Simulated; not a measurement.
# Lu2O6B2, r2SCAN: a self-consistent calculation at fixed positions

Program: an electronic-structure code (development build), plane waves with its own PAW datasets. The cell is strained, with displaced atoms. It was generated, and needn't be a real material.

## Input

Lengths are in Å, energies in eV and positions fractional. Keys for the starting density, mixing and convergence are left out.

```yaml
crystal:
  lattice:
    - [2.516468, 4.340261, 0.017352]
    - [-2.499426, 4.330421, 0.005107]
    - [-2.491644, 1.454446, 5.480692]
  atoms:
    - { symbol: Lu, position: [0.992241, 0.986667, 0.983817] }
    - { symbol: Lu, position: [0.543901, 0.968873, 0.505215] }
    - { symbol: O, position: [0.944494, 0.809577, 0.740558] }
    - { symbol: O, position: [0.252422, 0.226537, 0.711499] }
    - { symbol: O, position: [0.533364, 0.537037, 0.739478] }
    - { symbol: O, position: [0.006741, 0.231564, 0.255928] }
    - { symbol: O, position: [0.770836, 0.772385, 0.235727] }
    - { symbol: O, position: [0.463416, 0.493384, 0.245994] }
    - { symbol: B, position: [0.247009, 0.502494, 0.743191] }
    - { symbol: B, position: [0.74629, 0.511213, 0.249471] }
kpoints:
  mp_grid: { grid: [4, 5, 4], shift: [0.5, 0.5, 0.0] }
magnetization:
  spin_polarized: false
scf:
  occupations: { method: fermi_dirac }
  lower_state_search: "off"
hamiltonian:
  pseudopotentials: { kind: paw }
  xc: r2scan
basis:
  ecutwfc: 500
```

## Result

- Free energy: -33227.6593 eV per cell, -3322.7659 eV per atom (its zero depends on the PAW datasets)
- Energy extrapolated to zero smearing: -33227.6593 eV per cell
- Valence electrons: 92
- k-points at the start of the run: 40
- Spin: not polarised

Electrons near each atom are the smooth valence density's integral over a sphere (radii in Å: Lu 1.40, O 0.95, B 1.15). The spheres may overlap, only waves up to 11 Å⁻¹ are summed, and the values aren't ionic charges.

| Atom | Electrons |
|---|---|
| Lu 1 | 22.92 |
| Lu 2 | 23.10 |
| O 3 | 5.89 |
| O 4 | 5.83 |
| O 5 | 5.83 |
| O 6 | 5.91 |
| O 7 | 5.98 |
| O 8 | 5.85 |
| B 9 | 3.92 |
| B 10 | 5.31 |

Long-wave Fourier components of the smooth valence density, as the integral over the cell of the density times exp(-iG·r), in electrons:

| h k l | d, Å | Re | Im |
|---|---|---|---|
| 0 0 1 | 5.483 | -1.84 | 2.58 |
| 1 0 0 | 4.212 | 1.25 | 7.90 |
| 0 1 1 | 4.190 | -1.36 | 3.55 |
| 1 1 0 | 4.187 | -0.12 | 4.05 |
| 1 1 1 | 3.843 | 30.9 | 2.04 |
| 0 1 0 | 3.837 | 28.9 | 6.12 |
| 1 0 -1 | 3.834 | 28.9 | -3.02 |
| 1 0 1 | 2.998 | 40.6 | -2.17 |
| 0 1 2 | 2.981 | 40.8 | 6.35 |
| 1 1 -1 | 2.976 | 40.9 | 0.40 |
| 0 0 2 | 2.741 | 5.14 | -1.60 |
| 1 1 2 | 2.627 | -0.58 | 9.56 |
| 0 1 -1 | 2.623 | 1.38 | -3.87 |
| 1 0 -2 | 2.615 | 0.67 | -1.24 |

This state isn't known to be the ground state.
